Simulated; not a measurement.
# Cs2SbCoCl6, r2SCAN: a self-consistent calculation at fixed positions

Program: an electronic-structure code (development build), plane waves with its own PAW datasets. The cell is a known structure type with other elements put in, at an estimated volume. It was generated, and needn't be a real material.

## Input

Lengths are in Å, energies in eV and positions fractional. Keys for the starting density, mixing and convergence are left out.

```yaml
crystal:
  lattice:
    - [0.0, 5.34732076, 5.34732076]
    - [5.34732076, 0.0, 5.34732076]
    - [5.34732076, 5.34732076, 0.0]
  atoms:
    - { symbol: Cs, position: [0.25, 0.25, 0.25] }
    - { symbol: Cs, position: [0.75, 0.75, 0.75] }
    - { symbol: Sb, position: [0.0, 0.0, 0.0] }
    - { symbol: Co, position: [0.5, 0.5, 0.5] }
    - { symbol: Cl, position: [0.75373, 0.24627, 0.24627] }
    - { symbol: Cl, position: [0.24627, 0.75373, 0.24627] }
    - { symbol: Cl, position: [0.24627, 0.75373, 0.75373] }
    - { symbol: Cl, position: [0.75373, 0.24627, 0.75373] }
    - { symbol: Cl, position: [0.24627, 0.24627, 0.75373] }
    - { symbol: Cl, position: [0.75373, 0.75373, 0.24627] }
kpoints:
  mp_grid: { grid: [3, 3, 3], shift: [0.0, 0.0, 0.0] }
magnetization:
  spin_polarized: false
scf:
  occupations: { method: fermi_dirac }
  lower_state_search: "off"
hamiltonian:
  pseudopotentials: { kind: paw }
  xc: r2scan
basis:
  ecutwfc: 500
```

## Result

- Free energy: -29515.8992 eV per cell, -2951.5899 eV per atom (its zero depends on the PAW datasets)
- Energy extrapolated to zero smearing: -29515.7953 eV per cell
- Valence electrons: 92
- k-points at the start of the run: 4
- Spin: not polarised

Electrons near each atom are the smooth valence density's integral over a sphere (radii in Å: Cs 1.40, Sb 1.40, Co 1.39, Cl 1.28). The spheres may overlap, only waves up to 11 Å⁻¹ are summed, and the values aren't ionic charges.

| Atom | Electrons |
|---|---|
| Cs 1 | 6.67 |
| Cs 2 | 6.67 |
| Sb 3 | 12.81 |
| Co 4 | 15.86 |
| Cl 5 | 6.21 |
| Cl 6 | 6.21 |
| Cl 7 | 6.21 |
| Cl 8 | 6.21 |
| Cl 9 | 6.21 |
| Cl 10 | 6.21 |

Long-wave Fourier components of the smooth valence density, as its integral over the cell times exp(-iG·r), in electrons:

| h k l | d, Å | Re | Im |
|---|---|---|---|
| 1 1 1 | 6.175 | -2.06 | 0.00 |
| 0 0 1 | 6.175 | -2.06 | 0.00 |
| 0 1 0 | 6.175 | -2.06 | 0.00 |
| 1 0 0 | 6.175 | -2.06 | 0.00 |
| 0 1 1 | 5.347 | 26.5 | 0.00 |
| 1 0 1 | 5.347 | 26.5 | 0.00 |
| 1 1 0 | 5.347 | 26.5 | 0.00 |
| 1 2 1 | 3.781 | 23.5 | 0.00 |
| 2 1 1 | 3.781 | 23.5 | 0.00 |
| 0 1 -1 | 3.781 | 23.5 | 0.00 |
| 1 0 -1 | 3.781 | 23.5 | 0.00 |
| 1 1 2 | 3.781 | 23.5 | 0.00 |
| 1 -1 0 | 3.781 | 23.5 | 0.00 |
| 1 2 2 | 3.225 | -3.94 | 0.00 |

This state isn't known to be the ground state.
